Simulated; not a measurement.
# SnAs, a composed functional: a self-consistent calculation at fixed positions

Program: an electronic-structure code (development build), plane waves with its own PAW datasets. The cell matches entry 9008723 of the Crystallography Open Database, at 0.985 times its volume per atom.

## Input

Lengths are in Å, energies in eV and positions fractional. Keys for the starting density, mixing and convergence are left out.

```yaml
crystal:
  lattice:
    - [0.0, 2.82659, 2.82659]
    - [2.82659, 0.0, 2.82659]
    - [2.82659, 2.82659, 0.0]
  atoms:
    - { symbol: Sn, position: [0.0, 0.0, 0.0] }
    - { symbol: As, position: [0.5, 0.5, 0.5] }
kpoints:
  mp_grid: { grid: [3, 3, 3], shift: [0, 0, 0] }
magnetization:
  spin_polarized: false
scf:
  occupations: { method: methfessel_paxton, width: 0.0187 }
hamiltonian:
  pseudopotentials: { kind: paw }
  xc:
    exchange: hjs_pbesol
    correlation: pbesol
    exx: { coeff: 0.231, omega: 0.24 }
basis:
  ecutwfc: 420
```

## Result

The hybrid ran on the mesh above. Its free energy and density were then corrected to a 6×6×6 mesh, by adding the change that a PBEsol run showed between the two meshes.

- Free energy: -10797.5394 eV per cell, -5398.7697 eV per atom (its zero depends on the PAW datasets)
- Valence electrons: 29
- k-points at the start of the run: 4
- Spin: not polarised

Electrons near each atom are the smooth valence density's integral over a sphere (radii in Å: Sn 1.40, As 1.40). The spheres may overlap, only waves up to 11 Å⁻¹ are summed, and the values aren't ionic charges.

| Atom | Electrons |
|---|---|
| Sn 1 | 12.20 |
| As 2 | 14.05 |

Long-wave Fourier components of the smooth valence density, as its integral over the cell times exp(-iG·r), in electrons:

| h k l | d, Å | Re | Im |
|---|---|---|---|
| 0 0 1 | 3.264 | -1.91 | 0.00 |
| 0 1 0 | 3.264 | -1.91 | 0.00 |
| 1 0 0 | 3.264 | -1.91 | 0.00 |
| 1 1 1 | 3.264 | -1.91 | 0.00 |
| 0 1 1 | 2.827 | 17.3 | 0.00 |
| 1 0 1 | 2.827 | 17.3 | 0.00 |
| 1 1 0 | 2.827 | 17.3 | 0.00 |
| 0 1 -1 | 1.999 | 12.3 | 0.00 |
| 1 0 -1 | 1.999 | 12.3 | 0.00 |
| 1 1 2 | 1.999 | 12.3 | 0.00 |
| 1 2 1 | 1.999 | 12.3 | 0.00 |
| 1 -1 0 | 1.999 | 12.3 | 0.00 |
| 2 1 1 | 1.999 | 12.3 | 0.00 |
| 0 1 2 | 1.704 | -1.83 | 0.00 |

This state isn't known to be the ground state.
